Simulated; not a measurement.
# Ba2O6CdW, a composed functional: a self-consistent calculation at fixed positions

Program: an electronic-structure code (development build), plane waves with its own PAW datasets. The cell is a known structure type with other elements put in, at an estimated volume. It was generated, and needn't be a real material.

## Input

Lengths are in Å, energies in eV and positions fractional. Keys for the starting density, mixing and convergence are left out.

```yaml
crystal:
  lattice:
    - [0.0, 4.181089, 4.181089]
    - [4.181089, 0.0, 4.181089]
    - [4.181089, 4.181089, 0.0]
  atoms:
    - { symbol: Ba, position: [0.25, 0.25, 0.25] }
    - { symbol: Ba, position: [0.75, 0.75, 0.75] }
    - { symbol: O, position: [0.75, 0.25, 0.25] }
    - { symbol: O, position: [0.25, 0.75, 0.25] }
    - { symbol: O, position: [0.25, 0.75, 0.75] }
    - { symbol: O, position: [0.75, 0.25, 0.75] }
    - { symbol: O, position: [0.25, 0.25, 0.75] }
    - { symbol: O, position: [0.75, 0.75, 0.25] }
    - { symbol: Cd, position: [0.0, 0.0, 0.0] }
    - { symbol: W, position: [0.5, 0.5, 0.5] }
kpoints:
  mp_grid: { grid: [2, 2, 2], shift: [0, 0, 0] }
magnetization:
  spin_polarized: false
scf:
  occupations: { method: fermi_dirac, width: 0.0231 }
hamiltonian:
  pseudopotentials: { kind: paw }
  xc:
    exchange: hjs_pbesol
    correlation: pbesol
    exx: { coeff: 0.254, omega: 0.231 }
basis:
  ecutwfc: 420
```

## Result

The hybrid ran on the mesh above. Its free energy and density were then corrected to a 4×4×4 mesh, by adding the change that a PBEsol run showed between the two meshes.

- Free energy: -33662.3285 eV per cell, -3366.2329 eV per atom (its zero depends on the PAW datasets)
- Valence electrons: 90
- k-points at the start of the run: 3
- Spin: not polarised

Electrons near each atom are the smooth valence density's integral over a sphere (radii in Å: Ba 1.40, O 0.95, Cd 1.40, W 1.40). The spheres may overlap, only waves up to 11 Å⁻¹ are summed, and the values aren't ionic charges.

| Atom | Electrons |
|---|---|
| Ba 1 | 7.33 |
| Ba 2 | 7.33 |
| O 3 | 5.67 |
| O 4 | 5.67 |
| O 5 | 5.67 |
| O 6 | 5.67 |
| O 7 | 5.67 |
| O 8 | 5.67 |
| Cd 9 | 19.35 |
| W 10 | 12.25 |

Long-wave Fourier components of the smooth valence density, as its integral over the cell times exp(-iG·r), in electrons:

| h k l | d, Å | Re | Im |
|---|---|---|---|
| 0 0 1 | 4.828 | 6.54 | 0.00 |
| 0 1 0 | 4.828 | 6.54 | 0.00 |
| 1 0 0 | 4.828 | 6.54 | 0.00 |
| 1 1 1 | 4.828 | 6.54 | 0.00 |
| 0 1 1 | 4.181 | 25.0 | 0.00 |
| 1 0 1 | 4.181 | 25.0 | 0.00 |
| 1 1 0 | 4.181 | 25.0 | 0.00 |
| 0 1 -1 | 2.957 | 17.9 | 0.00 |
| 1 0 -1 | 2.957 | 17.9 | 0.00 |
| 1 1 2 | 2.957 | 17.9 | 0.00 |
| 1 2 1 | 2.957 | 17.9 | 0.00 |
| 1 -1 0 | 2.957 | 17.9 | 0.00 |
| 2 1 1 | 2.957 | 17.9 | 0.00 |
| 0 1 2 | 2.521 | 6.24 | 0.00 |

This state isn't known to be the ground state.
